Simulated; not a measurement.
# OsBr4K2, r2SCAN: a self-consistent calculation at fixed positions

Program: an electronic-structure code (development build), plane waves with its own PAW datasets. The cell is a known structure type with other elements put in, at an estimated volume. It was generated, and needn't be a real material.

## Input

Lengths are in Å, energies in eV and positions fractional. Keys for the starting density, mixing and convergence are left out.

```yaml
crystal:
  lattice:
    - [7.27676646, 0.0, 0.0]
    - [0.0, 7.27676646, 0.0]
    - [0.0, 0.0, 4.27929998]
  atoms:
    - { symbol: Os, position: [0.5, 0.5, 0.5] }
    - { symbol: Br, position: [0.737, 0.263, 0.5] }
    - { symbol: Br, position: [0.737, 0.737, 0.5] }
    - { symbol: Br, position: [0.263, 0.737, 0.5] }
    - { symbol: Br, position: [0.263, 0.263, 0.5] }
    - { symbol: K, position: [0.0, 0.5, 0.0] }
    - { symbol: K, position: [0.5, 0.0, 0.0] }
kpoints:
  mp_grid: { grid: [3, 3, 4], shift: [0.0, 0.0, 0.5] }
magnetization:
  spin_polarized: false
scf:
  occupations: { method: fermi_dirac }
  lower_state_search: "off"
hamiltonian:
  pseudopotentials: { kind: paw }
  xc: r2scan
basis:
  ecutwfc: 500
```

## Result

- Free energy: -25659.8082 eV per cell, -3665.6869 eV per atom (its zero depends on the PAW datasets)
- Energy extrapolated to zero smearing: -25659.6457 eV per cell
- Valence electrons: 62
- k-points at the start of the run: 6
- Spin: not polarised

Electrons near each atom are the smooth valence density's integral over a sphere (radii in Å: Os 1.40, Br 1.40, K 1.40). The spheres may overlap, only waves up to 11 Å⁻¹ are summed, and the values aren't ionic charges.

| Atom | Electrons |
|---|---|
| Os 1 | 14.74 |
| Br 2 | 6.20 |
| Br 3 | 6.20 |
| Br 4 | 6.20 |
| Br 5 | 6.20 |
| K 6 | 7.82 |
| K 7 | 7.82 |

Long-wave Fourier components of the smooth valence density, as its integral over the cell times exp(-iG·r), in electrons:

| h k l | d, Å | Re | Im |
|---|---|---|---|
| 0 1 0 | 7.277 | -16.4 | 0.00 |
| 1 0 0 | 7.277 | -16.4 | 0.00 |
| 1 1 0 | 5.146 | -0.95 | 0.00 |
| 1 -1 0 | 5.146 | -0.95 | 0.00 |
| 0 0 1 | 4.279 | -17.2 | 0.00 |
| 0 1 1 | 3.689 | 12.0 | 0.00 |
| 0 1 -1 | 3.689 | 12.0 | 0.00 |
| 1 0 1 | 3.689 | 12.0 | 0.00 |
| 1 0 -1 | 3.689 | 12.0 | 0.00 |
| 0 2 0 | 3.638 | 7.22 | 0.00 |
| 2 0 0 | 3.638 | 7.22 | 0.00 |
| 1 1 1 | 3.290 | -20.7 | 0.00 |
| 1 1 -1 | 3.290 | -20.7 | 0.00 |
| 1 -1 1 | 3.290 | -20.7 | 0.00 |

This state isn't known to be the ground state.
